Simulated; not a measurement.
# K2Se4Nb2, PBE with spin-orbit coupling: a self-consistent calculation at fixed positions

Program: an electronic-structure code (development build), plane waves with its own PAW datasets. The cell matches entry 1538427 of the Crystallography Open Database, at 1.000 times its volume per atom.

## Input

Lengths are in Å, energies in eV and positions fractional. Keys for the starting density, mixing and convergence are left out.

```yaml
crystal:
  lattice:
    - [3.479779, 0.0, 0.0]
    - [-1.73989, 3.013579, 0.0]
    - [0.0, 0.0, 17.03892]
  atoms:
    - { symbol: K, position: [0.0, 0.0, 0.0] }
    - { symbol: K, position: [0.0, 0.0, 0.5] }
    - { symbol: Se, position: [0.3333, 0.6667, 0.152] }
    - { symbol: Se, position: [0.6666, 0.3333, 0.652] }
    - { symbol: Se, position: [0.3333, 0.6667, 0.348] }
    - { symbol: Se, position: [0.6667, 0.3334, 0.848] }
    - { symbol: Nb, position: [0.0, 0.0, 0.25], spin: 1, spin_axis: [0.0, 0.0, 1.0] }
    - { symbol: Nb, position: [0.0, 0.0, 0.75], spin: 1, spin_axis: [0.0, 0.0, 1.0] }
kpoints:
  mp_grid: { grid: [6, 6, 1], shift: [0.0, 0.0, 0.0] }
magnetization:
  noncollinear: true
  spin_orbit: true
scf:
  occupations: { method: fermi_dirac }
hamiltonian:
  pseudopotentials: { kind: paw_fr }
  xc: pbe
basis:
  ecutwfc: 420
```

## Result

- Free energy: -34066.8760 eV per cell, -4258.3595 eV per atom (its zero depends on the PAW datasets)
- Energy extrapolated to zero smearing: -34066.8704 eV per cell
- Valence electrons: 108
- k-points at the start of the run: 21
- Spin: spinor wavefunctions, with every site's spin moment under 0.01 μB

Electrons near each atom are the smooth valence density's integral over a sphere (radii in Å: K 1.40, Se 1.40, Nb 1.40). The spheres may overlap, only waves up to 11 Å⁻¹ are summed, and the values aren't ionic charges.

| Atom | Electrons |
|---|---|
| K 1 | 7.89 |
| K 2 | 7.89 |
| Se 3 | 15.21 |
| Se 4 | 15.21 |
| Se 5 | 15.21 |
| Se 6 | 15.21 |
| Nb 7 | 11.41 |
| Nb 8 | 11.41 |

Long-wave Fourier components of the smooth valence density, as its integral over the cell times exp(-iG·r), in electrons:

| h k l | d, Å | Re | Im |
|---|---|---|---|
| 0 0 2 | 8.520 | -27.7 | 0.00 |
| 0 0 4 | 4.260 | -9.81 | 0.00 |
| 0 1 0 | 3.014 | 1.87 | 0.00 |
| 1 0 0 | 3.014 | 1.87 | 0.00 |
| 1 -1 0 | 3.014 | 1.87 | -0.01 |
| 0 1 1 | 2.967 | 30.6 | 0.00 |
| 0 1 -1 | 2.967 | -30.6 | 0.01 |
| 1 0 1 | 2.967 | -30.6 | 0.00 |
| 1 0 -1 | 2.967 | 30.6 | 0.01 |
| 1 -1 1 | 2.967 | 30.6 | 0.01 |
| 1 -1 -1 | 2.967 | -30.6 | -0.01 |
| 0 1 2 | 2.841 | 3.91 | -0.01 |
| 0 1 -2 | 2.841 | 3.92 | 0.00 |
| 1 0 2 | 2.841 | 3.91 | 0.01 |

This state isn't known to be the ground state.
